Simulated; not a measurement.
# La4Zn2P4, PBE: a self-consistent calculation at fixed positions

Program: an electronic-structure code (development build), plane waves with its own PAW datasets. The cell is a known structure type with other elements put in, then strained and with its atoms displaced. It was generated, and needn't be a real material.

## Input

Lengths are in Å, energies in eV and positions fractional. Keys for the starting density, mixing and convergence are left out.

```yaml
crystal:
  lattice:
    - [0.009669, -0.010027, 6.382434]
    - [6.760536, 0.01929, 0.01023]
    - [3.394147, 6.585688, -3.196394]
  atoms:
    - { symbol: La, position: [0.326916, 0.81368, 0.728163] }
    - { symbol: La, position: [0.649065, 0.178969, 0.27796] }
    - { symbol: La, position: [0.120698, 0.525827, 0.258058] }
    - { symbol: La, position: [0.842792, 0.419923, 0.69267] }
    - { symbol: Zn, position: [0.217837, 0.014692, 0.974866] }
    - { symbol: Zn, position: [0.758345, 0.977212, 0.003629] }
    - { symbol: P, position: [0.115987, 0.099316, 0.225848] }
    - { symbol: P, position: [0.886992, 0.911233, 0.782607] }
    - { symbol: P, position: [0.389206, 0.31674, 0.792068] }
    - { symbol: P, position: [0.613225, 0.687498, 0.205833] }
kpoints:
  mp_grid: { grid: [3, 3, 3], shift: [0.5, 0.5, 0.5] }
magnetization:
  spin_polarized: false
scf:
  occupations: { method: fermi_dirac }
  lower_state_search: "off"
hamiltonian:
  pseudopotentials: { kind: paw }
  xc: pbe
basis:
  ecutwfc: 420
```

## Result

- Free energy: -34669.4471 eV per cell, -3466.9447 eV per atom (its zero depends on the PAW datasets)
- Energy extrapolated to zero smearing: -34669.3079 eV per cell
- Valence electrons: 88
- k-points at the start of the run: 14
- Spin: not polarised

Electrons near each atom are the smooth valence density's integral over a sphere (radii in Å: La 1.40, Zn 1.40, P 1.39). The spheres may overlap, only waves up to 11 Å⁻¹ are summed, and the values aren't ionic charges.

| Atom | Electrons |
|---|---|
| La 1 | 8.12 |
| La 2 | 8.12 |
| La 3 | 8.14 |
| La 4 | 8.15 |
| Zn 5 | 11.37 |
| Zn 6 | 11.35 |
| P 7 | 4.35 |
| P 8 | 4.46 |
| P 9 | 4.35 |
| P 10 | 4.38 |

Long-wave Fourier components of the smooth valence density, as its integral over the cell times exp(-iG·r), in electrons:

| h k l | d, Å | Re | Im |
|---|---|---|---|
| 0 0 1 | 6.571 | 19.4 | 0.93 |
| 0 1 1 | 6.026 | 16.7 | 4.80 |
| 0 1 0 | 5.998 | 16.3 | -2.19 |
| 1 0 -1 | 5.748 | -1.74 | -1.35 |
| 1 0 0 | 5.734 | 4.41 | 0.73 |
| 1 1 0 | 4.648 | 2.85 | -0.68 |
| 1 -1 -1 | 4.634 | 3.44 | 1.29 |
| 1 -1 -2 | 3.798 | 11.1 | -3.49 |
| 1 1 1 | 3.797 | 9.44 | 6.12 |
| 1 1 -1 | 3.792 | -10.6 | -2.70 |
| 1 -1 0 | 3.776 | -5.53 | 0.35 |
| 0 1 2 | 3.686 | 23.1 | 7.13 |
| 0 1 -1 | 3.667 | 24.0 | -0.31 |
| 1 0 -2 | 3.617 | -3.05 | 2.66 |

This state isn't known to be the ground state.
